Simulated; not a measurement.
# W, PBE: a self-consistent calculation at fixed positions

Program: an electronic-structure code (development build), plane waves with its own PAW datasets. The cell is a known structure type with other elements put in, at an estimated volume. It was generated, and needn't be a real material.

## Input

Lengths are in Å, energies in eV and positions fractional. Keys for the starting density, mixing and convergence are left out.

```yaml
crystal:
  lattice:
    - [-1.600458, 1.600458, 1.600458]
    - [1.600458, -1.600458, 1.600458]
    - [1.600458, 1.600458, -1.600458]
  atoms:
    - { symbol: W, position: [0.0, 0.0, 0.0] }
kpoints:
  mp_grid: { grid: [8, 8, 8], shift: [0.0, 0.0, 0.0] }
magnetization:
  spin_polarized: false
scf:
  occupations: { method: fermi_dirac }
  lower_state_search: "off"
hamiltonian:
  pseudopotentials: { kind: paw }
  xc: pbe
basis:
  ecutwfc: 420
```

## Result

- Free energy: -10384.8230 eV per cell, -10384.8230 eV per atom (its zero depends on the PAW datasets)
- Energy extrapolated to zero smearing: -10384.8187 eV per cell
- Valence electrons: 14
- k-points at the start of the run: 29
- Spin: not polarised

Electrons near each atom are the smooth valence density's integral over a sphere (radii in Å: W 1.40). The spheres may overlap, only waves up to 11 Å⁻¹ are summed, and the values aren't ionic charges.

| Atom | Electrons |
|---|---|
| W 1 | 12.58 |

Long-wave Fourier components of the smooth valence density, as its integral over the cell times exp(-iG·r), in electrons:

| h k l | d, Å | Re | Im |
|---|---|---|---|
| 0 1 -1 | 2.263 | 4.87 | 0.00 |
| 1 0 0 | 2.263 | 4.87 | 0.00 |
| 0 0 1 | 2.263 | 4.87 | 0.00 |
| 0 1 0 | 2.263 | 4.87 | 0.00 |
| 1 0 -1 | 2.263 | 4.87 | 0.00 |
| 1 -1 0 | 2.263 | 4.87 | 0.00 |
| 1 1 -1 | 1.601 | 2.20 | 0.00 |
| 1 -1 1 | 1.601 | 2.20 | 0.00 |
| 1 -1 -1 | 1.601 | 2.20 | 0.00 |
| 0 1 1 | 1.307 | 1.07 | 0.00 |
| 0 1 -2 | 1.307 | 1.07 | 0.00 |
| 0 2 -1 | 1.307 | 1.07 | 0.00 |
| 1 0 1 | 1.307 | 1.07 | 0.00 |
| 1 0 -2 | 1.307 | 1.07 | 0.00 |

This state isn't known to be the ground state.
